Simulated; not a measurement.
# Co4Si2Cl8, r2SCAN: a self-consistent calculation at fixed positions

Program: an electronic-structure code (development build), plane waves with its own PAW datasets. The cell is a known structure type with other elements put in, then strained and with its atoms displaced. It was generated, and needn't be a real material.

## Input

Lengths are in Å, energies in eV and positions fractional. Keys for the starting density, mixing and convergence are left out.

```yaml
crystal:
  lattice:
    - [-0.012402, 5.14018, 5.095717]
    - [5.159972, -0.092351, 5.175666]
    - [5.202295, 5.262453, -0.134675]
  atoms:
    - { symbol: Co, position: [0.637775, 0.639776, 0.603896] }
    - { symbol: Co, position: [0.118514, 0.618459, 0.641162] }
    - { symbol: Co, position: [0.630171, 0.619202, 0.136617] }
    - { symbol: Co, position: [0.620789, 0.123108, 0.64732] }
    - { symbol: Si, position: [0.015909, 0.000412, 0.984296] }
    - { symbol: Si, position: [0.261309, 0.243881, 0.247299] }
    - { symbol: Cl, position: [0.37057, 0.379648, 0.363944] }
    - { symbol: Cl, position: [0.369192, 0.888259, 0.876637] }
    - { symbol: Cl, position: [0.359027, 0.375057, 0.899929] }
    - { symbol: Cl, position: [0.872829, 0.356773, 0.879449] }
    - { symbol: Cl, position: [0.886859, 0.371834, 0.36868] }
    - { symbol: Cl, position: [0.886171, 0.874386, 0.88333] }
    - { symbol: Cl, position: [0.359636, 0.89163, 0.397257] }
    - { symbol: Cl, position: [0.870157, 0.8939, 0.364272] }
kpoints:
  mp_grid: { grid: [3, 3, 3], shift: [0.5, 0.5, 0.5] }
magnetization:
  spin_polarized: false
scf:
  occupations: { method: gaussian, width: 0.0395 }
  lower_state_search: "off"
hamiltonian:
  pseudopotentials: { kind: paw }
  xc: r2scan
basis:
  ecutwfc: 500
```

## Result

- Free energy: -30466.0987 eV per cell, -2176.1499 eV per atom (its zero depends on the PAW datasets)
- Energy extrapolated to zero smearing: -30466.0790 eV per cell
- Valence electrons: 132
- k-points at the start of the run: 14
- Spin: not polarised

Electrons near each atom are the smooth valence density's integral over a sphere (radii in Å: Co 1.39, Si 1.40, Cl 1.28). The spheres may overlap, only waves up to 11 Å⁻¹ are summed, and the values aren't ionic charges.

| Atom | Electrons |
|---|---|
| Co 1 | 16.08 |
| Co 2 | 16.07 |
| Co 3 | 16.06 |
| Co 4 | 16.07 |
| Si 5 | 3.80 |
| Si 6 | 3.81 |
| Cl 7 | 6.30 |
| Cl 8 | 6.33 |
| Cl 9 | 6.31 |
| Cl 10 | 6.29 |
| Cl 11 | 6.28 |
| Cl 12 | 6.33 |
| Cl 13 | 6.30 |
| Cl 14 | 6.24 |

Long-wave Fourier components of the smooth valence density, as its integral over the cell times exp(-iG·r), in electrons:

| h k l | d, Å | Re | Im |
|---|---|---|---|
| 0 0 1 | 6.133 | -17.5 | 18.5 |
| 0 1 0 | 6.067 | -17.2 | 17.8 |
| 1 0 0 | 5.946 | -16.5 | 18.9 |
| 1 1 1 | 5.926 | -19.0 | -15.9 |
| 1 0 1 | 5.244 | 2.26 | 0.06 |
| 1 1 0 | 5.199 | -3.97 | 0.03 |
| 0 1 1 | 5.187 | 0.40 | 0.12 |
| 0 1 -1 | 3.770 | 3.05 | -6.17 |
| 1 1 2 | 3.698 | 2.79 | -4.42 |
| 1 0 -1 | 3.691 | 2.74 | -3.30 |
| 1 -1 0 | 3.678 | 3.11 | -0.84 |
| 1 2 1 | 3.653 | 3.40 | 1.99 |
| 2 1 1 | 3.619 | 3.07 | 0.02 |
| 1 0 2 | 3.201 | 19.4 | 18.1 |

This state isn't known to be the ground state.
